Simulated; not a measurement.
# HSiGaCa, a composed functional: a self-consistent calculation at fixed positions

Program: an electronic-structure code (development build), plane waves with its own PAW datasets. The cell matches entry 4124017 of the Crystallography Open Database, at 0.986 times its volume per atom.

## Input

Lengths are in Å, energies in eV and positions fractional. Keys for the starting density, mixing and convergence are left out.

```yaml
crystal:
  lattice:
    - [4.071267, 0.0, 0.0]
    - [-2.035633, 3.525824, 0.0]
    - [0.0, 0.0, 4.739711]
  atoms:
    - { symbol: H, position: [0.6667, 0.3333, 0.925] }
    - { symbol: Si, position: [0.3333, 0.6667, 0.4337] }
    - { symbol: Ga, position: [0.6667, 0.3333, 0.5568] }
    - { symbol: Ca, position: [0.0, 0.0, 0.0] }
kpoints:
  mp_grid: { grid: [3, 3, 3], shift: [0, 0, 0] }
magnetization:
  spin_polarized: false
scf:
  occupations: { method: fermi_dirac }
hamiltonian:
  pseudopotentials: { kind: paw }
  xc: { exchange: pbe, correlation: pbe, exx: { coeff: 0.448 } }
basis:
  ecutwfc: 420
```

## Result

The hybrid ran on the mesh above. Its free energy and density were then corrected to a 5×5×4 mesh, by adding the change that a PBE run showed between the two meshes.

- Free energy: -6257.3178 eV per cell, -1564.3295 eV per atom (its zero depends on the PAW datasets)
- Valence electrons: 28
- k-points at the start of the run: 10
- Spin: not polarised

Electrons near each atom are the smooth valence density's integral over a sphere (radii in Å: H 0.66, Si 1.40, Ga 1.40, Ca 1.40). The spheres may overlap, only waves up to 11 Å⁻¹ are summed, and the values aren't ionic charges.

| Atom | Electrons |
|---|---|
| H 1 | 0.69 |
| Si 2 | 3.42 |
| Ga 3 | 12.29 |
| Ca 4 | 8.38 |

Long-wave Fourier components of the smooth valence density, as its integral over the cell times exp(-iG·r), in electrons:

| h k l | d, Å | Re | Im |
|---|---|---|---|
| 0 0 1 | 4.740 | -4.29 | 3.21 |
| 0 1 0 | 3.526 | 0.07 | -7.76 |
| 1 0 0 | 3.526 | 0.07 | 7.76 |
| 1 -1 0 | 3.526 | 0.06 | -7.75 |
| 0 1 1 | 2.829 | 12.8 | 4.41 |
| 0 1 -1 | 2.829 | 6.23 | 7.41 |
| 1 0 1 | 2.829 | 6.23 | -7.41 |
| 1 0 -1 | 2.829 | 12.8 | -4.41 |
| 1 -1 1 | 2.829 | 12.8 | 4.41 |
| 1 -1 -1 | 2.829 | 6.23 | 7.41 |
| 0 0 2 | 2.370 | 11.0 | -4.46 |
| 1 1 0 | 2.036 | 11.2 | 0.00 |
| 1 -2 0 | 2.036 | 11.2 | 0.00 |
| 2 -1 0 | 2.036 | 11.2 | 0.00 |

This state isn't known to be the ground state.
